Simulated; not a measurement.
# Sr2Ga2H2Si2, BLYP: a self-consistent calculation at fixed positions

Program: an electronic-structure code (development build), plane waves with its own PAW datasets. The cell is a crystal's, with a point defect. It was generated, and needn't be a real material. It carries a charge of -2 e.

## Input

Lengths are in Å, energies in eV and positions fractional. Keys for the starting density, mixing and convergence are left out.

```yaml
crystal:
  lattice:
    - [2.092218, 3.58738, -4.975934]
    - [-2.086301, 3.584383, 0.000304]
    - [2.059115, 3.569106, 4.948828]
  atoms:
    - { symbol: Sr, position: [0.986986, 0.028405, 0.005985] }
    - { symbol: Ga, position: [0.502867, 0.025383, 0.495882] }
    - { symbol: Sr, position: [0.057017, 0.666561, 0.600607] }
    - { symbol: Ga, position: [0.545046, 0.69916, 0.086663] }
    - { symbol: H, position: [0.388198, 0.680883, 0.285842] }
    - { symbol: H, position: [0.894314, 0.666268, 0.767792] }
    - { symbol: Si, position: [0.451657, 0.303127, 0.902056] }
    - { symbol: Si, position: [0.958951, 0.316115, 0.377869] }
kpoints:
  mp_grid: { grid: [3, 5, 3], shift: [0.5, 0.5, 0.0] }
magnetization:
  spin_polarized: false
scf:
  occupations: { method: cold, width: 0.0597 }
hamiltonian:
  pseudopotentials: { kind: paw }
  xc: blyp
total_charge: -2
basis:
  ecutwfc: 420
```

## Result

- Free energy: -15987.0397 eV per cell, -1998.3800 eV per atom (its zero depends on the PAW datasets)
- Energy extrapolated to zero smearing: -15987.0397 eV per cell
- Valence electrons: 58
- k-points at the start of the run: 23
- Spin: not polarised

Electrons near each atom are the smooth valence density's integral over a sphere (radii in Å: Sr 1.40, Ga 1.40, H 0.66, Si 1.40). The spheres may overlap, only waves up to 11 Å⁻¹ are summed, and the values aren't ionic charges.

| Atom | Electrons |
|---|---|
| Sr 1 | 8.25 |
| Ga 2 | 11.81 |
| Sr 3 | 8.94 |
| Ga 4 | 12.44 |
| H 5 | 0.69 |
| H 6 | 0.81 |
| Si 7 | 3.71 |
| Si 8 | 3.75 |

Long-wave Fourier components of the smooth valence density, as the integral over the cell of the density times exp(-iG·r), in electrons:

| h k l | d, Å | Re | Im |
|---|---|---|---|
| 1 0 0 | 5.843 | -7.33 | 1.21 |
| 0 0 1 | 5.800 | -0.13 | -2.28 |
| 1 0 -1 | 4.962 | -3.16 | -3.50 |
| 0 1 1 | 3.827 | -2.79 | 3.74 |
| 1 1 0 | 3.826 | -5.08 | -2.97 |
| 0 1 0 | 3.603 | 7.23 | 9.93 |
| 1 0 1 | 3.594 | 2.82 | 10.9 |
| 1 1 1 | 3.581 | 4.97 | -14.5 |
| 2 0 -1 | 3.014 | -0.09 | 1.95 |
| 1 0 -2 | 2.997 | -8.52 | -1.68 |
| 2 0 0 | 2.921 | 26.5 | -4.74 |
| 1 -1 -1 | 2.921 | 13.3 | 13.0 |
| 1 1 -1 | 2.910 | 23.2 | -9.64 |
| 2 1 0 | 2.909 | 15.2 | 8.79 |

This state isn't known to be the ground state.
